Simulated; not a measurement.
# HoRu, a composed functional: a self-consistent calculation at fixed positions

Program: an electronic-structure code (development build), plane waves with its own PAW datasets. The cell is a known structure type with other elements put in, then strained and with its atoms displaced. It was generated, and needn't be a real material.

## Input

Lengths are in Å, energies in eV and positions fractional. Keys for the starting density, mixing and convergence are left out.

```yaml
crystal:
  lattice:
    - [3.725621, -2.7e-05, -0.022049]
    - [-2.7e-05, 3.795825, 0.00108]
    - [-0.022049, 0.00108, 3.775892]
  atoms:
    - { symbol: Ho, position: [0.938748, 0.947328, 0.993761] }
    - { symbol: Ru, position: [0.421725, 0.457575, 0.510951] }
kpoints:
  mp_grid: { grid: [5, 5, 5], shift: [0.5, 0.5, 0.0] }
magnetization:
  spin_polarized: false
scf:
  occupations: { method: fermi_dirac }
  lower_state_search: "off"
hamiltonian:
  pseudopotentials: { kind: paw }
  xc: { exchange: { rpbe: 0.51, pbe: 0.49 }, correlation: pbe }
basis:
  ecutwfc: 420
```

## Result

- Free energy: -17204.4863 eV per cell, -8602.2432 eV per atom (its zero depends on the PAW datasets)
- Energy extrapolated to zero smearing: -17204.1196 eV per cell
- Valence electrons: 37
- k-points at the start of the run: 63
- Spin: not polarised

Electrons near each atom are the smooth valence density's integral over a sphere (radii in Å: Ho 1.40, Ru 1.40). The spheres may overlap, only waves up to 11 Å⁻¹ are summed, and the values aren't ionic charges.

| Atom | Electrons |
|---|---|
| Ho 1 | 18.83 |
| Ru 2 | 14.73 |

Long-wave Fourier components of the smooth valence density, as its integral over the cell times exp(-iG·r), in electrons:

| h k l | d, Å | Re | Im |
|---|---|---|---|
| 0 1 0 | 3.796 | 3.52 | 2.01 |
| 0 0 1 | 3.776 | 3.98 | 1.41 |
| 1 0 0 | 3.725 | 4.19 | 0.37 |
| 0 1 1 | 2.678 | 20.1 | 6.19 |
| 0 1 -1 | 2.676 | 20.0 | 6.41 |
| 1 0 -1 | 2.668 | 18.9 | 8.77 |
| 1 -1 0 | 2.659 | 20.7 | 2.58 |
| 1 1 0 | 2.659 | 15.5 | 14.0 |
| 1 0 1 | 2.636 | 18.9 | 8.54 |
| 1 -1 -1 | 2.183 | 4.08 | -1.76 |
| 1 1 -1 | 2.182 | 3.64 | 1.65 |
| 1 1 1 | 2.166 | 2.48 | 2.92 |
| 1 -1 1 | 2.165 | 3.83 | -0.06 |
| 0 2 0 | 1.898 | 11.5 | 8.10 |

This state isn't known to be the ground state.
